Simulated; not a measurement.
# Ta4V2, r2SCAN: a self-consistent calculation at fixed positions

Program: an electronic-structure code (development build), plane waves with its own PAW datasets. The cell is a known structure type with other elements put in, at an estimated volume. It was generated, and needn't be a real material.

## Input

Lengths are in Å, energies in eV and positions fractional. Keys for the starting density, mixing and convergence are left out.

```yaml
crystal:
  lattice:
    - [0.0, 0.0, 4.90605957]
    - [3.12972737, -3.12972737, 2.45302929]
    - [3.12972737, 3.12972737, -2.45302929]
  atoms:
    - { symbol: Ta, position: [0.658, 0.5, 0.816] }
    - { symbol: Ta, position: [0.158, 0.184, 0.5] }
    - { symbol: Ta, position: [0.342, 0.5, 0.184] }
    - { symbol: Ta, position: [0.842, 0.816, 0.5] }
    - { symbol: V, position: [0.25, 0.0, 0.0] }
    - { symbol: V, position: [0.75, 0.0, 0.0] }
kpoints:
  mp_grid: { grid: [5, 4, 4], shift: [0.5, 0.0, 0.0] }
magnetization:
  spin_polarized: false
scf:
  occupations: { method: cold, width: 0.0311 }
  lower_state_search: "off"
hamiltonian:
  pseudopotentials: { kind: paw }
  xc: r2scan
basis:
  ecutwfc: 500
```

## Result

- Free energy: -45609.5788 eV per cell, -7601.5965 eV per atom (its zero depends on the PAW datasets)
- Energy extrapolated to zero smearing: -45609.5790 eV per cell
- Valence electrons: 78
- k-points at the start of the run: 27
- Spin: not polarised

Electrons near each atom are the smooth valence density's integral over a sphere (radii in Å: Ta 1.40, V 1.40). The spheres may overlap, only waves up to 11 Å⁻¹ are summed, and the values aren't ionic charges.

| Atom | Electrons |
|---|---|
| Ta 1 | 11.36 |
| Ta 2 | 11.36 |
| Ta 3 | 11.36 |
| Ta 4 | 11.36 |
| V 5 | 12.96 |
| V 6 | 12.96 |

Long-wave Fourier components of the smooth valence density, as its integral over the cell times exp(-iG·r), in electrons:

| h k l | d, Å | Re | Im |
|---|---|---|---|
| 0 0 1 | 4.426 | 9.76 | 0.00 |
| 0 1 0 | 4.426 | 9.76 | 0.00 |
| 0 1 -1 | 3.130 | 6.13 | 0.00 |
| 0 1 1 | 3.130 | 6.13 | 0.00 |
| 2 1 -1 | 2.453 | 5.66 | 0.00 |
| 1 1 -2 | 2.431 | -15.0 | 0.00 |
| 1 2 -1 | 2.431 | 15.0 | 0.00 |
| 1 0 1 | 2.431 | -15.0 | 0.00 |
| 1 0 -2 | 2.431 | 15.0 | 0.00 |
| 1 1 1 | 2.431 | 15.0 | 0.00 |
| 1 2 0 | 2.431 | -15.0 | 0.00 |
| 1 -1 0 | 2.431 | 15.0 | 0.00 |
| 1 -1 -1 | 2.431 | -15.0 | 0.00 |
| 0 0 2 | 2.213 | 15.4 | 0.00 |

This state isn't known to be the ground state.
